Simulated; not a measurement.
# Ce2O6B2Te, r2SCAN +U: a self-consistent calculation at fixed positions

Program: an electronic-structure code (development build), plane waves with its own PAW datasets. The cell is a crystal's, with a point defect. It was generated, and needn't be a real material.

## Input

Lengths are in Å, energies in eV and positions fractional. Keys for the starting density, mixing and convergence are left out.

```yaml
crystal:
  lattice:
    - [6.719185, 0.01995, -0.063382]
    - [0.016015, 5.374831, -0.131658]
    - [-1.366108, -0.106451, 4.287038]
  atoms:
    - { symbol: Ce, position: [0.782976, 0.270338, 0.605663] }
    - { symbol: Ce, position: [0.219939, 0.758619, 0.368583] }
    - { symbol: O, position: [0.384327, 0.24644, 0.301217] }
    - { symbol: O, position: [0.611448, 0.738938, 0.692472] }
    - { symbol: B, position: [0.214911, 0.265365, 0.977694] }
    - { symbol: B, position: [0.805022, 0.736176, 0.026678] }
    - { symbol: O, position: [0.182771, 0.00939, 0.833719] }
    - { symbol: O, position: [0.817427, 0.529279, 0.156586] }
    - { symbol: O, position: [0.845864, 0.988276, 0.137627] }
    - { symbol: O, position: [0.177743, 0.487314, 0.833375] }
    - { symbol: Te, position: [0.553807, 0.998387, 0.027792] }
kpoints:
  mp_grid: { grid: [3, 4, 4], shift: [0.0, 0.5, 0.0] }
magnetization:
  spin_polarized: false
scf:
  occupations: { method: fermi_dirac }
hamiltonian:
  pseudopotentials: { kind: paw }
  xc: r2scan
  hubbard:
    projectors: all-electron-ortho-atomic
    sites: [{ species: Ce, l: f, u: 5.17, j: 0.42 }]
basis:
  ecutwfc: 500
```

## Result

- Free energy: -23900.2249 eV per cell, -2172.7477 eV per atom (its zero depends on the PAW datasets)
- Energy extrapolated to zero smearing: -23900.1270 eV per cell
- Valence electrons: 82
- k-points at the start of the run: 24
- Spin: not polarised

Electrons near each atom are the smooth valence density's integral over a sphere (radii in Å: Ce 1.40, O 0.95, B 1.15, Te 1.40). The spheres may overlap, only waves up to 11 Å⁻¹ are summed, and the values aren't ionic charges.

| Atom | Electrons |
|---|---|
| Ce 1 | 9.27 |
| Ce 2 | 9.20 |
| O 3 | 5.74 |
| O 4 | 5.74 |
| B 5 | 4.48 |
| B 6 | 5.13 |
| O 7 | 5.81 |
| O 8 | 5.95 |
| O 9 | 6.00 |
| O 10 | 5.84 |
| Te 11 | 14.79 |

Eigenvalues of the Hubbard occupation matrices (for one spin):

- Ce 1 4f: 0.00 0.01 0.01 0.01 0.01 0.01 0.58
- Ce 2 4f: 0.00 0.00 0.01 0.01 0.01 0.01 0.62

Long-wave Fourier components of the smooth valence density, as its integral over the cell times exp(-iG·r), in electrons:

| h k l | d, Å | Re | Im |
|---|---|---|---|
| 1 0 0 | 6.383 | -6.48 | 3.90 |
| 0 1 0 | 5.370 | 11.9 | 0.79 |
| 0 0 1 | 4.270 | 13.0 | -2.32 |
| 1 0 -1 | 4.209 | -4.98 | 1.96 |
| 1 -1 0 | 4.128 | -11.8 | 1.58 |
| 1 1 0 | 4.090 | -9.00 | 2.17 |
| 0 1 -1 | 3.424 | 10.2 | 3.61 |
| 1 1 -1 | 3.382 | -27.6 | 3.71 |
| 0 1 1 | 3.266 | 10.6 | -1.50 |
| 1 -1 -1 | 3.248 | 8.48 | 2.01 |
| 2 0 0 | 3.191 | -13.0 | -5.24 |
| 1 0 1 | 3.126 | -0.15 | 4.45 |
| 2 0 -1 | 3.055 | -11.6 | -2.85 |
| 2 -1 0 | 2.755 | -0.82 | -4.60 |

This state isn't known to be the ground state.
